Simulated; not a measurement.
# RbCd3As3, LDA: a self-consistent calculation at fixed positions

Program: an electronic-structure code (development build), plane waves with its own PAW datasets. The cell is a crystal's, with a point defect. It was generated, and needn't be a real material.

## Input

Lengths are in Å, energies in eV and positions fractional. Keys for the starting density, mixing and convergence are left out.

```yaml
crystal:
  lattice:
    - [4.407659, 0.037439, -0.040054]
    - [-2.171406, 3.848408, 0.05088]
    - [-2.303247, 1.368361, 12.15145]
  atoms:
    - { symbol: Rb, position: [0.499197, 0.50537, 0.502574] }
    - { symbol: Cd, position: [0.089777, 0.915568, 0.255391] }
    - { symbol: Cd, position: [0.892778, 0.058303, 0.743861] }
    - { symbol: Cd, position: [0.690021, 0.28704, 0.096568] }
    - { symbol: As, position: [0.204401, 0.769424, 0.688543] }
    - { symbol: As, position: [0.753248, 0.207511, 0.313068] }
    - { symbol: As, position: [0.991305, 0.990324, 0.001426] }
kpoints:
  mp_grid: { grid: [5, 5, 2], shift: [0.5, 0.0, 0.5] }
magnetization:
  spin_polarized: false
scf:
  occupations: { method: cold, width: 0.2185 }
  lower_state_search: "off"
hamiltonian:
  pseudopotentials: { kind: paw }
  xc: lda
basis:
  ecutwfc: 420
```

## Result

- Free energy: -41845.1749 eV per cell, -5977.8821 eV per atom (its zero depends on the PAW datasets)
- Energy extrapolated to zero smearing: -41845.1708 eV per cell
- Valence electrons: 114
- k-points at the start of the run: 25
- Spin: not polarised

Electrons near each atom are the smooth valence density's integral over a sphere (radii in Å: Rb 1.40, Cd 1.40, As 1.40). The spheres may overlap, only waves up to 11 Å⁻¹ are summed, and the values aren't ionic charges.

| Atom | Electrons |
|---|---|
| Rb 1 | 7.47 |
| Cd 2 | 18.80 |
| Cd 3 | 18.76 |
| Cd 4 | 18.75 |
| As 5 | 13.97 |
| As 6 | 14.08 |
| As 7 | 13.74 |

Long-wave Fourier components of the smooth valence density, as its integral over the cell times exp(-iG·r), in electrons:

| h k l | d, Å | Re | Im |
|---|---|---|---|
| 0 0 1 | 12.118 | 9.57 | -11.0 |
| 0 0 2 | 6.059 | -28.0 | -17.2 |
| 0 0 3 | 4.040 | 27.6 | -15.6 |
| 0 1 0 | 3.838 | 34.6 | -11.5 |
| 1 0 0 | 3.832 | 28.9 | 16.8 |
| 0 1 1 | 3.794 | -4.99 | -10.4 |
| 1 -1 -1 | 3.789 | 28.0 | -15.3 |
| 1 0 -1 | 3.779 | -1.39 | 7.13 |
| 1 -1 0 | 3.703 | -2.67 | -10.3 |
| 1 0 1 | 3.541 | 20.2 | 16.2 |
| 0 1 -1 | 3.537 | 26.1 | -12.7 |
| 1 -1 -2 | 3.537 | 23.7 | -11.9 |
| 0 1 2 | 3.437 | -23.4 | -2.62 |
| 1 0 -2 | 3.419 | -20.7 | 0.91 |

This state isn't known to be the ground state.
